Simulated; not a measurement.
# Ba2Zn2S2O, a composed functional: a self-consistent calculation at fixed positions

Program: an electronic-structure code (development build), plane waves with its own PAW datasets. The cell is a crystal's, with a point defect. It was generated, and needn't be a real material.

## Input

Lengths are in Å, energies in eV and positions fractional. Keys for the starting density, mixing and convergence are left out.

```yaml
crystal:
  lattice:
    - [3.904819, 0.019613, -0.010189]
    - [1.920593, -6.294141, -0.027279]
    - [0.015732, -0.021116, -5.997693]
  atoms:
    - { symbol: Ba, position: [0.439678, 0.1956, 0.747957] }
    - { symbol: Ba, position: [0.572161, 0.773909, 0.270562] }
    - { symbol: Zn, position: [0.09792, 0.814546, 0.752958] }
    - { symbol: Zn, position: [0.904842, 0.193609, 0.250991] }
    - { symbol: S, position: [0.670437, 0.624801, 0.738474] }
    - { symbol: S, position: [0.254834, 0.379588, 0.253674] }
    - { symbol: O, position: [0.005784, 0.993415, 0.500079] }
kpoints:
  mp_grid: { grid: [5, 3, 3], shift: [0.5, 0.0, 0.0] }
magnetization:
  spin_polarized: false
scf:
  occupations: { method: fermi_dirac }
  lower_state_search: "off"
hamiltonian:
  pseudopotentials: { kind: paw }
  xc: { exchange: { b88: 0.86, rpbe: 0.14 }, correlation: pbe }
basis:
  ecutwfc: 420
```

## Result

- Free energy: -20984.2934 eV per cell, -2997.7562 eV per atom (its zero depends on the PAW datasets)
- Energy extrapolated to zero smearing: -20984.2919 eV per cell
- Valence electrons: 62
- k-points at the start of the run: 23
- Spin: not polarised

Electrons near each atom are the smooth valence density's integral over a sphere (radii in Å: Ba 1.40, Zn 1.40, S 1.32, O 0.95). The spheres may overlap, only waves up to 11 Å⁻¹ are summed, and the values aren't ionic charges.

| Atom | Electrons |
|---|---|
| Ba 1 | 7.43 |
| Ba 2 | 7.44 |
| Zn 3 | 11.79 |
| Zn 4 | 11.74 |
| S 5 | 5.46 |
| S 6 | 5.53 |
| O 7 | 5.70 |

Long-wave Fourier components of the smooth valence density, as its integral over the cell times exp(-iG·r), in electrons:

| h k l | d, Å | Re | Im |
|---|---|---|---|
| 0 1 0 | 6.304 | 10.2 | 0.51 |
| 0 0 1 | 5.997 | -6.91 | 0.06 |
| 0 1 1 | 4.361 | -18.1 | 0.83 |
| 0 1 -1 | 4.330 | 8.19 | -2.42 |
| 1 0 0 | 3.740 | 9.87 | -0.43 |
| 1 1 0 | 3.719 | 11.4 | -1.63 |
| 1 0 1 | 3.178 | 3.55 | -1.84 |
| 1 1 1 | 3.171 | -14.4 | 1.76 |
| 1 0 -1 | 3.170 | -11.2 | 1.31 |
| 0 2 0 | 3.152 | -14.0 | -0.22 |
| 1 1 -1 | 3.151 | 6.41 | -0.49 |
| 0 0 2 | 2.999 | -24.0 | 0.93 |
| 1 -1 0 | 2.875 | 6.13 | 0.54 |
| 1 2 0 | 2.846 | 9.61 | 1.99 |

This state isn't known to be the ground state.
